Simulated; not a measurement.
# NiCa2N2, PBE: a self-consistent calculation at fixed positions

Program: an electronic-structure code (development build), plane waves with its own PAW datasets. The cell is strained, with displaced atoms. It was generated, and needn't be a real material.

## Input

Lengths are in Å, energies in eV and positions fractional. Keys for the starting density, mixing and convergence are left out.

```yaml
crystal:
  lattice:
    - [-0.013178, 3.596552, 0.070115]
    - [3.645229, -0.013178, 0.04415]
    - [1.740664, 1.672005, -6.194498]
  atoms:
    - { symbol: Ni, position: [0.992561, 0.975481, 0.999099] }
    - { symbol: Ca, position: [0.321021, 0.343115, 0.313817] }
    - { symbol: Ca, position: [0.642053, 0.652583, 0.687939] }
    - { symbol: "N", position: [0.156127, 0.143039, 0.716905] }
    - { symbol: "N", position: [0.886074, 0.874788, 0.276643] }
kpoints:
  mp_grid: { grid: [5, 5, 3], shift: [0.0, 0.5, 0.0] }
magnetization:
  spin_polarized: false
scf:
  occupations: { method: fermi_dirac }
  lower_state_search: "off"
hamiltonian:
  pseudopotentials: { kind: paw }
  xc: pbe
basis:
  ecutwfc: 420
```

## Result

- Free energy: -10244.3707 eV per cell, -2048.8741 eV per atom (its zero depends on the PAW datasets)
- Energy extrapolated to zero smearing: -10244.2940 eV per cell
- Valence electrons: 48
- k-points at the start of the run: 38
- Spin: not polarised

Electrons near each atom are the smooth valence density's integral over a sphere (radii in Å: Ni 1.38, Ca 1.40, N 1.02). The spheres may overlap, only waves up to 11 Å⁻¹ are summed, and the values aren't ionic charges.

| Atom | Electrons |
|---|---|
| Ni 1 | 18.39 |
| Ca 2 | 8.55 |
| Ca 3 | 8.53 |
| N 4 | 4.80 |
| N 5 | 4.83 |

Long-wave Fourier components of the smooth valence density, as its integral over the cell times exp(-iG·r), in electrons:

| h k l | d, Å | Re | Im |
|---|---|---|---|
| 0 0 1 | 6.247 | 8.47 | 0.10 |
| 0 1 0 | 3.522 | 12.4 | 1.85 |
| 1 0 0 | 3.490 | 12.8 | -0.79 |
| 0 1 1 | 3.476 | 12.1 | 2.09 |
| 1 0 1 | 3.419 | 11.8 | -0.56 |
| 0 0 2 | 3.123 | -1.07 | -0.03 |
| 0 1 -1 | 2.776 | 17.7 | 2.56 |
| 1 0 -1 | 2.775 | 17.8 | 2.66 |
| 0 1 2 | 2.710 | 17.2 | 2.24 |
| 1 0 2 | 2.670 | 17.1 | 2.30 |
| 1 -1 0 | 2.569 | 27.9 | -0.80 |
| 1 1 1 | 2.549 | 27.4 | 2.71 |
| 1 1 0 | 2.398 | 7.30 | 2.05 |
| 1 -1 -1 | 2.385 | 6.86 | -1.63 |

This state isn't known to be the ground state.
